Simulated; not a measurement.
# TlSc3B, PBE: a self-consistent calculation at fixed positions

Program: an electronic-structure code (development build), plane waves with its own PAW datasets. The cell matches entry 1511325 of the Crystallography Open Database, at 1.045 times its volume per atom.

## Input

Lengths are in Å, energies in eV and positions fractional. Keys for the starting density, mixing and convergence are left out.

```yaml
crystal:
  lattice:
    - [4.587363, 0.0, 0.0]
    - [0.0, 4.587363, 0.0]
    - [0.0, 0.0, 4.587363]
  atoms:
    - { symbol: Tl, position: [0.0, 0.0, 0.0] }
    - { symbol: Sc, position: [0.0, 0.5, 0.5] }
    - { symbol: Sc, position: [0.5, 0.0, 0.5] }
    - { symbol: Sc, position: [0.5, 0.5, 0.0] }
    - { symbol: B, position: [0.5, 0.5, 0.5] }
kpoints:
  mp_grid: { grid: [4, 4, 4], shift: [0.5, 0.5, 0.5] }
magnetization:
  spin_polarized: false
scf:
  occupations: { method: fermi_dirac }
  lower_state_search: "off"
hamiltonian:
  pseudopotentials: { kind: paw }
  xc: pbe
basis:
  ecutwfc: 420
```

## Result

- Free energy: -18009.2921 eV per cell, -3601.8584 eV per atom (its zero depends on the PAW datasets)
- Energy extrapolated to zero smearing: -18009.2283 eV per cell
- Valence electrons: 49
- k-points at the start of the run: 4
- Spin: not polarised

Electrons near each atom are the smooth valence density's integral over a sphere (radii in Å: Tl 1.40, Sc 1.40, B 1.15). The spheres may overlap, only waves up to 11 Å⁻¹ are summed, and the values aren't ionic charges.

| Atom | Electrons |
|---|---|
| Tl 1 | 11.43 |
| Sc 2 | 9.65 |
| Sc 3 | 9.65 |
| Sc 4 | 9.65 |
| B 5 | 3.00 |

Long-wave Fourier components of the smooth valence density, as its integral over the cell times exp(-iG·r), in electrons:

| h k l | d, Å | Re | Im |
|---|---|---|---|
| 0 0 1 | 4.587 | -0.98 | 0.00 |
| 0 1 0 | 4.587 | -0.98 | 0.00 |
| 1 0 0 | 4.587 | -0.98 | 0.00 |
| 0 1 1 | 3.244 | 2.56 | 0.00 |
| 0 1 -1 | 3.244 | 2.56 | 0.00 |
| 1 0 1 | 3.244 | 2.56 | 0.00 |
| 1 0 -1 | 3.244 | 2.56 | 0.00 |
| 1 1 0 | 3.244 | 2.56 | 0.00 |
| 1 -1 0 | 3.244 | 2.56 | 0.00 |
| 1 1 1 | 2.648 | 21.6 | 0.00 |
| 1 1 -1 | 2.648 | 21.6 | 0.00 |
| 1 -1 1 | 2.648 | 21.6 | 0.00 |
| 1 -1 -1 | 2.648 | 21.6 | 0.00 |
| 0 0 2 | 2.294 | 20.1 | 0.00 |

This state isn't known to be the ground state.
